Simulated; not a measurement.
# P8Si4, PBE: a self-consistent calculation at fixed positions

Program: an electronic-structure code (development build), plane waves with its own PAW datasets. The cell is strained, with displaced atoms. It was generated, and needn't be a real material.

## Input

Lengths are in Å, energies in eV and positions fractional. Keys for the starting density, mixing and convergence are left out.

```yaml
crystal:
  lattice:
    - [5.576441, -0.004973, 0.008991]
    - [-0.004973, 5.570206, 0.01889]
    - [0.008991, 0.01889, 5.617223]
  atoms:
    - { symbol: P, position: [0.386788, 0.380617, 0.394825] }
    - { symbol: P, position: [0.098772, 0.612881, 0.893847] }
    - { symbol: P, position: [0.884731, 0.114657, 0.612877] }
    - { symbol: P, position: [0.609553, 0.892943, 0.117519] }
    - { symbol: P, position: [0.608992, 0.604161, 0.611725] }
    - { symbol: P, position: [0.882212, 0.401169, 0.105731] }
    - { symbol: P, position: [0.107549, 0.886708, 0.385148] }
    - { symbol: P, position: [0.401237, 0.108886, 0.888251] }
    - { symbol: Si, position: [0.999919, 0.999799, 0.995718] }
    - { symbol: Si, position: [0.521524, 0.999478, 0.482449] }
    - { symbol: Si, position: [0.49715, 0.508977, 0.001811] }
    - { symbol: Si, position: [0.991916, 0.499285, 0.497985] }
kpoints:
  mp_grid: { grid: [3, 3, 3], shift: [0.0, 0.5, 0.5] }
magnetization:
  spin_polarized: false
scf:
  occupations: { method: fermi_dirac }
  lower_state_search: "off"
hamiltonian:
  pseudopotentials: { kind: paw }
  xc: pbe
basis:
  ecutwfc: 420
```

## Result

- Free energy: -8589.4704 eV per cell, -715.7892 eV per atom (its zero depends on the PAW datasets)
- Energy extrapolated to zero smearing: -8589.4330 eV per cell
- Valence electrons: 56
- k-points at the start of the run: 14
- Spin: not polarised

Electrons near each atom are the smooth valence density's integral over a sphere (radii in Å: P 1.39, Si 1.40). The spheres may overlap, only waves up to 11 Å⁻¹ are summed, and the values aren't ionic charges.

| Atom | Electrons |
|---|---|
| P 1 | 4.95 |
| P 2 | 5.05 |
| P 3 | 5.00 |
| P 4 | 5.11 |
| P 5 | 4.99 |
| P 6 | 5.05 |
| P 7 | 4.87 |
| P 8 | 4.91 |
| Si 9 | 3.85 |
| Si 10 | 3.99 |
| Si 11 | 3.87 |
| Si 12 | 3.90 |

Long-wave Fourier components of the smooth valence density, as its integral over the cell times exp(-iG·r), in electrons:

| h k l | d, Å | Re | Im |
|---|---|---|---|
| 0 0 1 | 5.617 | 0.07 | -0.31 |
| 1 0 0 | 5.576 | -0.11 | 1.06 |
| 0 1 0 | 5.570 | -0.11 | 0.08 |
| 0 1 1 | 3.969 | 0.28 | 0.12 |
| 1 0 1 | 3.964 | -0.02 | 0.08 |
| 1 0 -1 | 3.951 | 0.33 | -0.31 |
| 1 -1 0 | 3.944 | -0.43 | -0.42 |
| 0 1 -1 | 3.942 | -0.38 | 0.72 |
| 1 1 0 | 3.937 | -0.29 | 0.44 |
| 1 1 1 | 3.235 | -2.24 | 0.16 |
| 1 -1 -1 | 3.232 | -2.42 | -0.42 |
| 1 -1 1 | 3.224 | -2.52 | -0.23 |
| 1 1 -1 | 3.213 | -2.36 | -0.51 |
| 0 0 2 | 2.809 | 5.74 | 0.18 |

This state isn't known to be the ground state.
